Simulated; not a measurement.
# F6NaBiCs2, a composed functional: a self-consistent calculation at fixed positions

Program: an electronic-structure code (development build), plane waves with its own PAW datasets. The cell is strained, with displaced atoms. It was generated, and needn't be a real material.

## Input

Lengths are in Å, energies in eV and positions fractional. Keys for the starting density, mixing and convergence are left out.

```yaml
crystal:
  lattice:
    - [-0.00373, 4.652767, 4.64788]
    - [4.647611, 0.004398, 4.639752]
    - [4.651894, 4.648921, 0.000116]
  atoms:
    - { symbol: F, position: [0.752567, 0.246549, 0.242298] }
    - { symbol: F, position: [0.249931, 0.741061, 0.236064] }
    - { symbol: F, position: [0.256672, 0.761212, 0.751549] }
    - { symbol: F, position: [0.75664, 0.248592, 0.760237] }
    - { symbol: F, position: [0.233759, 0.231687, 0.789659] }
    - { symbol: F, position: [0.757987, 0.761842, 0.271955] }
    - { symbol: Na, position: [0.49509, 0.518427, 0.495057] }
    - { symbol: Bi, position: [0.996707, 0.011818, 0.993052] }
    - { symbol: Cs, position: [0.243351, 0.243566, 0.244966] }
    - { symbol: Cs, position: [0.748989, 0.744921, 0.761489] }
kpoints:
  mp_grid: { grid: [4, 4, 4], shift: [0.0, 0.5, 0.0] }
magnetization:
  spin_polarized: false
scf:
  occupations: { method: gaussian, width: 0.0258 }
  lower_state_search: "off"
hamiltonian:
  pseudopotentials: { kind: paw }
  xc:
    exchange: { pbe: { weight: 1.0, kappa: 0.51, mu: 0.2186 } }
    correlation: lda
basis:
  ecutwfc: 420
```

## Result

- Free energy: -30322.6178 eV per cell, -3032.2618 eV per atom (its zero depends on the PAW datasets)
- Energy extrapolated to zero smearing: -30322.6178 eV per cell
- Valence electrons: 84
- k-points at the start of the run: 32
- Spin: not polarised

Electrons near each atom are the smooth valence density's integral over a sphere (radii in Å: F 0.96, Na 1.40, Bi 1.40, Cs 1.40). The spheres may overlap, only waves up to 11 Å⁻¹ are summed, and the values aren't ionic charges.

| Atom | Electrons |
|---|---|
| F 1 | 6.69 |
| F 2 | 6.69 |
| F 3 | 6.69 |
| F 4 | 6.70 |
| F 5 | 6.72 |
| F 6 | 6.69 |
| Na 7 | 8.28 |
| Bi 8 | 12.69 |
| Cs 9 | 6.69 |
| Cs 10 | 6.68 |

Long-wave Fourier components of the smooth valence density, as its integral over the cell times exp(-iG·r), in electrons:

| h k l | d, Å | Re | Im |
|---|---|---|---|
| 1 0 0 | 5.373 | 5.02 | 0.04 |
| 1 1 1 | 5.367 | 7.10 | 0.08 |
| 0 0 1 | 5.367 | 6.43 | 0.06 |
| 0 1 0 | 5.361 | 5.30 | 0.14 |
| 0 1 1 | 4.652 | 20.2 | -2.74 |
| 1 0 1 | 4.649 | 20.3 | -1.06 |
| 1 1 0 | 4.644 | 20.6 | -2.99 |
| 1 0 -1 | 3.289 | 11.3 | -2.20 |
| 1 1 2 | 3.288 | 10.5 | -3.85 |
| 2 1 1 | 3.288 | 11.2 | 1.02 |
| 1 -1 0 | 3.288 | 10.8 | 2.47 |
| 1 2 1 | 3.284 | 11.1 | 1.44 |
| 0 1 -1 | 3.282 | 11.2 | -4.80 |
| 1 -1 -1 | 2.806 | -0.01 | -0.22 |

This state isn't known to be the ground state.
